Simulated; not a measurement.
# O2LiFe, a composed functional: a self-consistent calculation at fixed positions

Program: an electronic-structure code (development build), plane waves with its own PAW datasets. The cell is a known structure type with other elements put in, at an estimated volume. It was generated, and needn't be a real material.

## Input

Lengths are in Å, energies in eV and positions fractional. Keys for the starting density, mixing and convergence are left out.

```yaml
crystal:
  lattice:
    - [2.87683669, 0.0, 0.0]
    - [-1.43841835, 2.49141465, 0.0]
    - [0.0, -1.66093944, 4.77030412]
  atoms:
    - { symbol: O, position: [0.2416, 0.4832, 0.7248] }
    - { symbol: O, position: [0.7584, 0.5168, 0.2752] }
    - { symbol: Li, position: [0.0, 0.0, 0.0] }
    - { symbol: Fe, position: [0.5, 0.0, 0.5], spin: 4.0 }
kpoints:
  mp_grid: { grid: [4, 5, 2], shift: [0, 0, 0] }
magnetization:
  spin_polarized: true
scf:
  occupations: { method: gaussian, width: 0.0331 }
hamiltonian:
  pseudopotentials: { kind: paw }
  xc: { preset: r2scan0, exx: 0.311 }
basis:
  ecutwfc: 500
```

## Result

The hybrid ran on the mesh above. Its free energy and density were then corrected to a 7×8×4 mesh, by adding the change that an r2SCAN run showed between the two meshes.

- Free energy: -5827.9664 eV per cell, -1456.9916 eV per atom (its zero depends on the PAW datasets)
- Valence electrons: 31
- k-points at the start of the run: 22
- Spin: collinear
- Total spin moment of the cell: about 5.0 μB

Electrons near each atom are the smooth valence density's integral over a sphere (radii in Å: O 0.95, Li 1.40, Fe 1.40). The spheres may overlap, only waves up to 11 Å⁻¹ are summed, and the values aren't ionic charges. The spin moments are the program's own, from other spheres that don't overlap.

| Atom | Electrons | Spin moment, μB |
|---|---|---|
| O 1 | 5.86 | 0.31 |
| O 2 | 5.86 | 0.31 |
| Li 3 | 3.38 | 0.01 |
| Fe 4 | 16.18 | 4.10 |

Long-wave Fourier components of the smooth valence density, as its integral over the cell times exp(-iG·r), in electrons:

| h k l | d, Å | Re | Im |
|---|---|---|---|
| 0 0 1 | 4.770 | -12.8 | 0.00 |
| 0 1 -1 | 2.454 | -7.73 | 0.00 |
| 1 0 0 | 2.454 | -7.73 | 0.00 |
| 1 -1 0 | 2.454 | -7.73 | 0.00 |
| 0 0 2 | 2.385 | 4.11 | 0.00 |
| 1 0 -1 | 2.353 | 3.72 | 0.00 |
| 1 -1 1 | 2.353 | 3.72 | 0.00 |
| 0 1 0 | 2.353 | 3.72 | 0.00 |
| 0 1 -2 | 2.045 | 16.2 | 0.00 |
| 1 0 1 | 2.045 | 16.2 | 0.00 |
| 1 -1 -1 | 2.045 | 16.2 | 0.00 |
| 0 1 1 | 1.879 | -4.94 | 0.00 |
| 1 0 -2 | 1.879 | -4.94 | 0.00 |
| 1 -1 2 | 1.879 | -4.94 | 0.00 |

This state isn't known to be the ground state. A hybrid can settle in a wrong state on a partly filled d or f shell, so these values are doubtful.
